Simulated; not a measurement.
# WRb2Se6, LDA: a self-consistent calculation at fixed positions

Program: an electronic-structure code (development build), plane waves with its own PAW datasets. The cell is a known structure type with other elements put in, then strained and with its atoms displaced. It was generated, and needn't be a real material.

## Input

Lengths are in Å, energies in eV and positions fractional. Keys for the starting density, mixing and convergence are left out.

```yaml
crystal:
  lattice:
    - [0.023243, 4.983523, 4.889251]
    - [5.057674, -0.062245, 4.974738]
    - [4.913077, 4.924414, 0.082352]
  atoms:
    - { symbol: W, position: [0.978607, 0.007525, 0.013911] }
    - { symbol: Rb, position: [0.240751, 0.254341, 0.234063] }
    - { symbol: Rb, position: [0.769231, 0.742624, 0.747451] }
    - { symbol: Se, position: [0.243988, 0.765379, 0.759028] }
    - { symbol: Se, position: [0.762436, 0.243857, 0.759885] }
    - { symbol: Se, position: [0.758209, 0.225484, 0.23802] }
    - { symbol: Se, position: [0.221094, 0.765081, 0.238541] }
    - { symbol: Se, position: [0.758798, 0.777838, 0.206583] }
    - { symbol: Se, position: [0.233265, 0.2546, 0.7517] }
kpoints:
  mp_grid: { grid: [3, 3, 3], shift: [0.0, 0.5, 0.0] }
magnetization:
  spin_polarized: false
scf:
  occupations: { method: gaussian, width: 0.2602 }
  lower_state_search: "off"
hamiltonian:
  pseudopotentials: { kind: paw }
  xc: lda
total_charge: -1
basis:
  ecutwfc: 420
```

## Result

- Free energy: -48765.0741 eV per cell, -5418.3416 eV per atom (its zero depends on the PAW datasets)
- Energy extrapolated to zero smearing: -48764.9361 eV per cell
- Valence electrons: 129
- k-points at the start of the run: 14
- Spin: not polarised

Electrons near each atom are the smooth valence density's integral over a sphere (radii in Å: W 1.40, Rb 1.40, Se 1.40). The spheres may overlap, only waves up to 11 Å⁻¹ are summed, and the values aren't ionic charges.

| Atom | Electrons |
|---|---|
| W 1 | 13.25 |
| Rb 2 | 7.48 |
| Rb 3 | 7.50 |
| Se 4 | 15.01 |
| Se 5 | 15.13 |
| Se 6 | 15.29 |
| Se 7 | 15.13 |
| Se 8 | 15.27 |
| Se 9 | 15.01 |

Long-wave Fourier components of the smooth valence density, as its integral over the cell times exp(-iG·r), in electrons:

| h k l | d, Å | Re | Im |
|---|---|---|---|
| 0 1 0 | 5.827 | 18.5 | -0.71 |
| 1 1 1 | 5.732 | 18.3 | 0.20 |
| 1 0 0 | 5.693 | 19.7 | 1.67 |
| 0 0 1 | 5.605 | 19.6 | -0.35 |
| 1 0 1 | 4.984 | 25.6 | 2.96 |
| 0 1 1 | 4.971 | 25.7 | -3.19 |
| 1 1 0 | 4.889 | 25.4 | 4.51 |
| 1 -1 0 | 3.563 | -4.85 | 3.19 |
| 1 2 1 | 3.546 | -4.38 | -0.18 |
| 0 1 -1 | 3.490 | -4.15 | 6.51 |
| 2 1 1 | 3.490 | -4.83 | -1.95 |
| 1 1 2 | 3.477 | -5.29 | 2.76 |
| 1 0 -1 | 3.428 | -5.06 | 4.93 |
| 0 2 1 | 3.043 | 2.29 | -1.91 |

This state isn't known to be the ground state.
